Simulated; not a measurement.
# Zn2O2C6, r2SCAN: a self-consistent calculation at fixed positions

Program: an electronic-structure code (development build), plane waves with its own PAW datasets. The cell is a known structure type with other elements put in, at an estimated volume. It was generated, and needn't be a real material.

## Input

Lengths are in Å, energies in eV and positions fractional. Keys for the starting density, mixing and convergence are left out.

```yaml
crystal:
  lattice:
    - [4.633602, 0.0, 0.0]
    - [-2.316801, 4.012824, 0.0]
    - [-2.316801, 1.337608, 4.987666]
  atoms:
    - { symbol: Zn, position: [0.0, 0.0, 0.0] }
    - { symbol: Zn, position: [0.5, 0.5, 0.5] }
    - { symbol: O, position: [0.25, 0.75, 0.75] }
    - { symbol: O, position: [0.75, 0.25, 0.25] }
    - { symbol: C, position: [0.5264, 0.75, 0.75] }
    - { symbol: C, position: [0.25, 0.0264, 0.75] }
    - { symbol: C, position: [0.9736, 0.4736, 0.75] }
    - { symbol: C, position: [0.4736, 0.25, 0.25] }
    - { symbol: C, position: [0.75, 0.9736, 0.25] }
    - { symbol: C, position: [0.0264, 0.5264, 0.25] }
kpoints:
  mp_grid: { grid: [5, 5, 4], shift: [0.0, 0.0, 0.0] }
magnetization:
  spin_polarized: false
scf:
  occupations: { method: fermi_dirac }
  lower_state_search: "off"
hamiltonian:
  pseudopotentials: { kind: paw }
  xc: r2scan
basis:
  ecutwfc: 500
```

## Result

- Free energy: -9270.0619 eV per cell, -927.0062 eV per atom (its zero depends on the PAW datasets)
- Energy extrapolated to zero smearing: -9270.0016 eV per cell
- Valence electrons: 60
- k-points at the start of the run: 33
- Spin: not polarised

Electrons near each atom are the smooth valence density's integral over a sphere (radii in Å: Zn 1.40, O 0.95, C 1.06). The spheres may overlap, only waves up to 11 Å⁻¹ are summed, and the values aren't ionic charges.

| Atom | Electrons |
|---|---|
| Zn 1 | 11.99 |
| Zn 2 | 11.99 |
| O 3 | 6.59 |
| O 4 | 6.59 |
| C 5 | 4.35 |
| C 6 | 4.35 |
| C 7 | 4.35 |
| C 8 | 4.35 |
| C 9 | 4.35 |
| C 10 | 4.35 |

Long-wave Fourier components of the smooth valence density, as its integral over the cell times exp(-iG·r), in electrons:

| h k l | d, Å | Re | Im |
|---|---|---|---|
| 0 1 1 | 3.536 | 5.97 | 0.00 |
| 1 0 -1 | 3.536 | 5.97 | 0.00 |
| 1 -1 0 | 3.536 | 5.97 | 0.00 |
| 0 1 -1 | 2.736 | 26.2 | 0.00 |
| 1 0 1 | 2.736 | 26.2 | 0.00 |
| 1 -1 -2 | 2.736 | 26.2 | 0.00 |
| 0 0 2 | 2.494 | -2.97 | 0.00 |
| 1 1 0 | 2.317 | 17.0 | 0.00 |
| 1 -2 -1 | 2.317 | 17.0 | 0.00 |
| 2 -1 -1 | 2.317 | 17.0 | 0.00 |
| 1 1 1 | 2.101 | 6.19 | 0.00 |
| 1 1 -1 | 2.101 | -6.19 | 0.00 |
| 1 -2 0 | 2.101 | 6.19 | 0.00 |
| 1 -2 -2 | 2.101 | -6.19 | 0.00 |

This state isn't known to be the ground state.
